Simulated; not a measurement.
# NaBr5YCs2, a composed functional: a self-consistent calculation at fixed positions

Program: an electronic-structure code (development build), plane waves with its own PAW datasets. The cell is a crystal's, with a point defect. It was generated, and needn't be a real material.

## Input

Lengths are in Å, energies in eV and positions fractional. Keys for the starting density, mixing and convergence are left out.

```yaml
crystal:
  lattice:
    - [-0.00324, 5.773975, 5.769433]
    - [5.770807, -0.000923, 5.767116]
    - [5.774223, 5.775075, -0.004339]
  atoms:
    - { symbol: Na, position: [0.503652, 0.491552, 0.503607] }
    - { symbol: Br, position: [0.751708, 0.261554, 0.241358] }
    - { symbol: Br, position: [0.250978, 0.741627, 0.246351] }
    - { symbol: Br, position: [0.7463, 0.25193, 0.756046] }
    - { symbol: Br, position: [0.257791, 0.238412, 0.746951] }
    - { symbol: Br, position: [0.754279, 0.750398, 0.248567] }
    - { symbol: "Y", position: [0.015414, 0.993173, 0.998145] }
    - { symbol: Cs, position: [0.26183, 0.246413, 0.244251] }
    - { symbol: Cs, position: [0.741545, 0.751223, 0.747803] }
kpoints:
  mp_grid: { grid: [3, 3, 3], shift: [0.0, 0.0, 0.0] }
magnetization:
  spin_polarized: false
scf:
  occupations: { method: fermi_dirac }
  lower_state_search: "off"
hamiltonian:
  pseudopotentials: { kind: paw }
  xc: { exchange: { b88: 0.15, slater: 0.85 }, correlation: lyp }
total_charge: 1
basis:
  ecutwfc: 420
```

## Result

- Free energy: -29529.2494 eV per cell, -3281.0277 eV per atom (its zero depends on the PAW datasets)
- Energy extrapolated to zero smearing: -29529.2494 eV per cell
- Valence electrons: 72
- k-points at the start of the run: 14
- Spin: not polarised

Electrons near each atom are the smooth valence density's integral over a sphere (radii in Å: Na 1.40, Br 1.40, Y 1.40, Cs 1.40). The spheres may overlap, only waves up to 11 Å⁻¹ are summed, and the values aren't ionic charges.

| Atom | Electrons |
|---|---|
| Na 1 | 8.23 |
| Br 2 | 5.98 |
| Br 3 | 6.01 |
| Br 4 | 6.00 |
| Br 5 | 6.01 |
| Br 6 | 6.00 |
| Y 7 | 8.63 |
| Cs 8 | 6.61 |
| Cs 9 | 6.61 |

Long-wave Fourier components of the smooth valence density, as its integral over the cell times exp(-iG·r), in electrons:

| h k l | d, Å | Re | Im |
|---|---|---|---|
| 0 0 1 | 6.670 | 1.50 | -5.89 |
| 1 0 0 | 6.668 | -0.44 | 5.59 |
| 0 1 0 | 6.664 | 0.56 | -6.23 |
| 1 1 1 | 6.663 | 2.00 | -6.54 |
| 1 0 1 | 5.775 | 8.94 | -1.31 |
| 0 1 1 | 5.774 | 20.5 | 1.02 |
| 1 1 0 | 5.770 | 8.94 | -0.29 |
| 1 0 -1 | 4.084 | 19.2 | -0.12 |
| 1 1 2 | 4.083 | 19.3 | 0.01 |
| 1 -1 0 | 4.083 | 19.1 | -2.43 |
| 0 1 -1 | 4.083 | 10.3 | -0.36 |
| 2 1 1 | 4.081 | 10.2 | -1.18 |
| 1 2 1 | 4.079 | 19.3 | 1.03 |
| 0 1 2 | 3.483 | -0.98 | 3.95 |

This state isn't known to be the ground state.
